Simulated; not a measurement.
# I5AuSi2, r2SCAN: a self-consistent calculation at fixed positions

Program: an electronic-structure code (development build), plane waves with its own PAW datasets. The cell is a crystal's, with a point defect. It was generated, and needn't be a real material.

## Input

Lengths are in Å, energies in eV and positions fractional. Keys for the starting density, mixing and convergence are left out.

```yaml
crystal:
  lattice:
    - [6.772435, 0.023342, 0.027854]
    - [-3.366003, 5.95602, -0.052149]
    - [-3.350609, 1.931813, 7.126694]
  atoms:
    - { symbol: I, position: [0.409881, 0.270021, 0.244162] }
    - { symbol: I, position: [0.728402, 0.912548, 0.253739] }
    - { symbol: I, position: [0.070268, 0.624161, 0.258581] }
    - { symbol: Au, position: [0.640232, 0.804906, 0.73591] }
    - { symbol: I, position: [0.293174, 0.119594, 0.728206] }
    - { symbol: I, position: [0.891345, 0.376578, 0.726395] }
    - { symbol: Si, position: [0.036568, 0.914171, 0.177612] }
    - { symbol: Si, position: [0.940105, 0.080032, 0.809684] }
kpoints:
  mp_grid: { grid: [3, 3, 3], shift: [0.0, 0.5, 0.5] }
magnetization:
  spin_polarized: false
scf:
  occupations: { method: methfessel_paxton, width: 0.0749 }
  lower_state_search: "off"
hamiltonian:
  pseudopotentials: { kind: paw }
  xc: r2scan
total_charge: 1
basis:
  ecutwfc: 500
```

## Result

- Free energy: -52082.3551 eV per cell, -6510.2944 eV per atom (its zero depends on the PAW datasets)
- Energy extrapolated to zero smearing: -52082.3549 eV per cell
- Valence electrons: 111
- k-points at the start of the run: 14
- Spin: not polarised

Electrons near each atom are the smooth valence density's integral over a sphere (radii in Å: I 1.40, Au 1.40, Si 1.40). The spheres may overlap, only waves up to 11 Å⁻¹ are summed, and the values aren't ionic charges.

| Atom | Electrons |
|---|---|
| I 1 | 15.05 |
| I 2 | 15.09 |
| I 3 | 15.48 |
| Au 4 | 17.91 |
| I 5 | 15.02 |
| I 6 | 15.38 |
| Si 7 | 4.30 |
| Si 8 | 4.56 |

Long-wave Fourier components of the smooth valence density, as its integral over the cell times exp(-iG·r), in electrons:

| h k l | d, Å | Re | Im |
|---|---|---|---|
| 0 0 1 | 7.153 | -3.89 | 1.78 |
| 0 1 0 | 5.768 | 11.0 | -1.14 |
| 1 0 0 | 5.697 | 0.86 | 8.66 |
| 1 -1 -1 | 5.645 | 11.8 | 0.61 |
| 0 1 1 | 5.187 | 11.0 | 5.98 |
| 1 -1 0 | 5.181 | 5.59 | 0.19 |
| 1 0 -1 | 5.173 | 9.19 | 1.22 |
| 0 1 -1 | 4.015 | -7.07 | -4.71 |
| 1 0 1 | 3.973 | -7.42 | -2.46 |
| 1 -1 -2 | 3.934 | -0.62 | 0.43 |
| 0 0 2 | 3.576 | -71.7 | -7.99 |
| 1 -1 1 | 3.487 | -4.65 | -0.62 |
| 1 0 -2 | 3.471 | 1.83 | -8.07 |
| 0 1 2 | 3.463 | -9.78 | -0.80 |

This state isn't known to be the ground state.
